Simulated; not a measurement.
# Tb3In, PBE: a self-consistent calculation at fixed positions

Program: an electronic-structure code (development build), plane waves with its own PAW datasets. The cell is a known structure type with other elements put in, then strained and with its atoms displaced. It was generated, and needn't be a real material.

## Input

Lengths are in Å, energies in eV and positions fractional. Keys for the starting density, mixing and convergence are left out.

```yaml
crystal:
  lattice:
    - [4.89216, -0.076067, 0.009833]
    - [-0.076067, 4.894681, 0.093218]
    - [0.009833, 0.093218, 4.927807]
  atoms:
    - { symbol: Tb, position: [0.000824, 0.495079, 0.520456], spin: 6.0 }
    - { symbol: Tb, position: [0.513705, 0.997815, 0.535246], spin: 6.0 }
    - { symbol: Tb, position: [0.479228, 0.495926, 0.001573], spin: 6.0 }
    - { symbol: In, position: [0.033708, 0.033452, 0.026946] }
kpoints:
  mp_grid: { grid: [4, 4, 4], shift: [0.5, 0.0, 0.5] }
magnetization:
  spin_polarized: true
scf:
  occupations: { method: fermi_dirac, width: 0.1304 }
hamiltonian:
  pseudopotentials: { kind: paw }
  xc: pbe
basis:
  ecutwfc: 420
```

## Result

- Free energy: -35430.3238 eV per cell, -8857.5810 eV per atom (its zero depends on the PAW datasets)
- Energy extrapolated to zero smearing: -35429.8370 eV per cell
- Valence electrons: 70
- k-points at the start of the run: 32
- Spin: collinear
- Total spin moment of the cell: about 18.3 μB

Electrons near each atom are the smooth valence density's integral over a sphere (radii in Å: Tb 1.40, In 1.40). The spheres may overlap, only waves up to 11 Å⁻¹ are summed, and the values aren't ionic charges. The spin moments are the program's own, from other spheres that don't overlap.

| Atom | Electrons | Spin moment, μB |
|---|---|---|
| Tb 1 | 16.78 | 5.96 |
| Tb 2 | 16.78 | 5.95 |
| Tb 3 | 16.79 | 5.92 |
| In 4 | 11.52 | -0.03 |

Long-wave Fourier components of the smooth valence density, as its integral over the cell times exp(-iG·r), in electrons:

| h k l | d, Å | Re | Im |
|---|---|---|---|
| 0 0 1 | 4.925 | -4.51 | 3.43 |
| 1 0 0 | 4.890 | -4.90 | -2.96 |
| 0 1 0 | 4.890 | -5.07 | -2.85 |
| 0 1 1 | 3.538 | -4.59 | -2.03 |
| 1 -1 0 | 3.513 | -4.17 | 3.07 |
| 1 0 1 | 3.479 | -5.15 | -6.88 |
| 1 0 -1 | 3.462 | -4.05 | -1.98 |
| 0 1 -1 | 3.406 | -3.92 | -1.71 |
| 1 1 0 | 3.405 | -4.98 | -0.91 |
| 1 -1 -1 | 2.893 | 40.5 | 4.88 |
| 1 1 1 | 2.841 | 38.3 | -6.70 |
| 1 -1 1 | 2.828 | 39.2 | -5.43 |
| 1 1 -1 | 2.763 | 38.5 | 3.28 |
| 0 0 2 | 2.462 | 33.7 | -8.90 |

This state isn't known to be the ground state. An open f shell has many self-consistent states, and a run often ends in a higher one.
